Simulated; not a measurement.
# Os2B4, a composed functional: a self-consistent calculation at fixed positions

Program: an electronic-structure code (development build), plane waves with its own PAW datasets. The cell is a known structure type with other elements put in, at an estimated volume. It was generated, and needn't be a real material.

## Input

Lengths are in Å, energies in eV and positions fractional. Keys for the starting density, mixing and convergence are left out.

```yaml
crystal:
  lattice:
    - [4.12796865, 0.0, 0.0]
    - [0.0, 4.77615089, 0.0]
    - [0.0, 0.0, 2.3615332]
  atoms:
    - { symbol: Os, position: [0.0, 0.0, 0.0], spin: 2.0 }
    - { symbol: Os, position: [0.5, 0.5, 0.5], spin: 2.0 }
    - { symbol: B, position: [0.1634, 0.3723, 0.0] }
    - { symbol: B, position: [0.8366, 0.6277, 0.0] }
    - { symbol: B, position: [0.6634, 0.1277, 0.5] }
    - { symbol: B, position: [0.3366, 0.8723, 0.5] }
kpoints:
  mp_grid: { grid: [4, 4, 7], shift: [0, 0, 0] }
magnetization:
  spin_polarized: true
scf:
  occupations: { method: fermi_dirac, width: 0.0193 }
hamiltonian:
  pseudopotentials: { kind: paw }
  xc: { exchange: pbesol, correlation: pbesol, exx: { coeff: 0.234 } }
basis:
  ecutwfc: 420
```

## Result

- Free energy: -23169.0078 eV per cell, -3861.5013 eV per atom (its zero depends on the PAW datasets)
- Energy extrapolated to zero smearing: -23169.0078 eV per cell
- Valence electrons: 44
- k-points at the start of the run: 36
- Spin: collinear, with every site's spin moment under 0.01 μB

Electrons near each atom are the smooth valence density's integral over a sphere (radii in Å: Os 1.40, B 1.15). The spheres may overlap, only waves up to 11 Å⁻¹ are summed, and the values aren't ionic charges.

| Atom | Electrons |
|---|---|
| Os 1 | 16.98 |
| Os 2 | 16.98 |
| B 3 | 3.95 |
| B 4 | 3.95 |
| B 5 | 3.95 |
| B 6 | 3.95 |

Long-wave Fourier components of the smooth valence density, as the integral over the cell of the density times exp(-iG·r), in electrons:

| h k l | d, Å | Re | Im |
|---|---|---|---|
| 1 1 0 | 3.123 | 16.9 | 0.00 |
| 1 -1 0 | 3.123 | 16.9 | 0.00 |
| 0 2 0 | 2.388 | 13.9 | 0.00 |
| 0 1 1 | 2.117 | 9.58 | 0.00 |
| 0 1 -1 | 2.117 | 9.58 | 0.00 |
| 1 2 0 | 2.067 | 2.08 | 0.00 |
| 1 -2 0 | 2.067 | -2.08 | 0.00 |
| 2 0 0 | 2.064 | 9.65 | 0.00 |
| 1 0 1 | 2.050 | 11.9 | 0.00 |
| 1 0 -1 | 2.050 | 11.9 | 0.00 |
| 2 1 0 | 1.895 | -0.88 | 0.00 |
| 2 -1 0 | 1.895 | 0.88 | 0.00 |
| 1 1 1 | 1.884 | -1.02 | 0.00 |
| 1 1 -1 | 1.884 | -1.02 | 0.00 |

This state isn't known to be the ground state.
